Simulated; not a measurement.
# Mn4O8H4, PBE +U: a self-consistent calculation at fixed positions

Program: an electronic-structure code (development build), plane waves with its own PAW datasets. The cell is a known structure type with other elements put in, at an estimated volume. It was generated, and needn't be a real material.

## Input

Lengths are in Å, energies in eV and positions fractional. Keys for the starting density, mixing and convergence are left out.

```yaml
crystal:
  lattice:
    - [4.88051063, 0.0, 3.00640239]
    - [0.0, 4.31436255, 0.0]
    - [4.88051063, 0.0, -3.00640239]
  atoms:
    - { symbol: Mn, position: [0.0, 0.2617, 0.0], spin: 4.5 }
    - { symbol: Mn, position: [0.5, 0.2617, 0.5], spin: 4.5 }
    - { symbol: Mn, position: [0.0, 0.7383, 0.5], spin: -4.5 }
    - { symbol: Mn, position: [0.5, 0.7383, 0.0], spin: -4.5 }
    - { symbol: O, position: [0.1894, 0.4814, 0.1894] }
    - { symbol: O, position: [0.6894, 0.4814, 0.6894] }
    - { symbol: O, position: [0.1894, 0.5186, 0.6894] }
    - { symbol: O, position: [0.6894, 0.5186, 0.1894] }
    - { symbol: O, position: [0.3354, 0.0142, 0.3354] }
    - { symbol: O, position: [0.8354, 0.0142, 0.8354] }
    - { symbol: O, position: [0.3354, 0.9858, 0.8354] }
    - { symbol: O, position: [0.8354, 0.9858, 0.3354] }
    - { symbol: H, position: [0.26375, 0.211, 0.26375] }
    - { symbol: H, position: [0.76375, 0.211, 0.76375] }
    - { symbol: H, position: [0.26375, 0.789, 0.76375] }
    - { symbol: H, position: [0.76375, 0.789, 0.26375] }
kpoints:
  mp_grid: { grid: [4, 4, 4], shift: [0.0, 0.0, 0.0] }
magnetization:
  spin_polarized: true
scf:
  occupations: { method: tetrahedron }
hamiltonian:
  pseudopotentials: { kind: paw }
  xc: pbe
  hubbard:
    projectors: all-electron-ortho-atomic
    sites: [{ species: Mn, l: d, u_eff: 6.42 }]
basis:
  ecutwfc: 420
```

## Result

- Free energy: -20189.5605 eV per cell, -1261.8475 eV per atom (its zero depends on the PAW datasets)
- Valence electrons: 112
- k-points at the start of the run: 36 (the crystal's symmetry wasn't imposed)
- Spin: collinear
- Total spin moment of the cell: about -16.0 μB

Electrons near each atom are the smooth valence density's integral over a sphere (radii in Å: Mn 1.40, O 0.95, H 0.66). The spheres may overlap, only waves up to 11 Å⁻¹ are summed, and the values aren't ionic charges. The spin moments are the program's own, from other spheres that don't overlap.

| Atom | Electrons | Spin moment, μB |
|---|---|---|
| Mn 1 | 14.92 | -3.64 |
| Mn 2 | 14.92 | -3.64 |
| Mn 3 | 14.92 | -3.64 |
| Mn 4 | 14.92 | -3.64 |
| O 5 | 5.76 | 0.14 |
| O 6 | 5.76 | 0.14 |
| O 7 | 5.76 | 0.14 |
| O 8 | 5.76 | 0.14 |
| O 9 | 5.85 | 0.06 |
| O 10 | 5.85 | 0.06 |
| O 11 | 5.85 | 0.06 |
| O 12 | 5.85 | 0.06 |
| H 13 | 0.88 | -0.01 |
| H 14 | 0.88 | -0.01 |
| H 15 | 0.88 | -0.01 |
| H 16 | 0.88 | -0.01 |

Long-wave Fourier components of the smooth valence density, as its integral over the cell times exp(-iG·r), in electrons:

| h k l | d, Å | Re | Im |
|---|---|---|---|
| 0 1 0 | 4.314 | -2.89 | 0.00 |
| 1 1 1 | 3.232 | 0.37 | -38.0 |
| 1 -1 1 | 3.232 | -0.37 | 38.0 |
| 0 0 2 | 2.560 | 16.1 | 3.29 |
| 2 0 0 | 2.560 | 16.1 | 3.29 |
| 1 1 -1 | 2.467 | 0.00 | -40.8 |
| 1 -1 -1 | 2.467 | 0.00 | 40.8 |
| 2 0 2 | 2.440 | 29.7 | 1.81 |
| 0 1 2 | 2.201 | 0.57 | 21.5 |
| 0 1 -2 | 2.201 | 0.57 | -21.5 |
| 2 1 0 | 2.201 | 0.57 | 21.5 |
| 2 -1 0 | 2.201 | 0.57 | 21.5 |
| 0 2 0 | 2.157 | -6.98 | 0.00 |
| 2 1 2 | 2.124 | -9.83 | -24.2 |

This state isn't known to be the ground state.
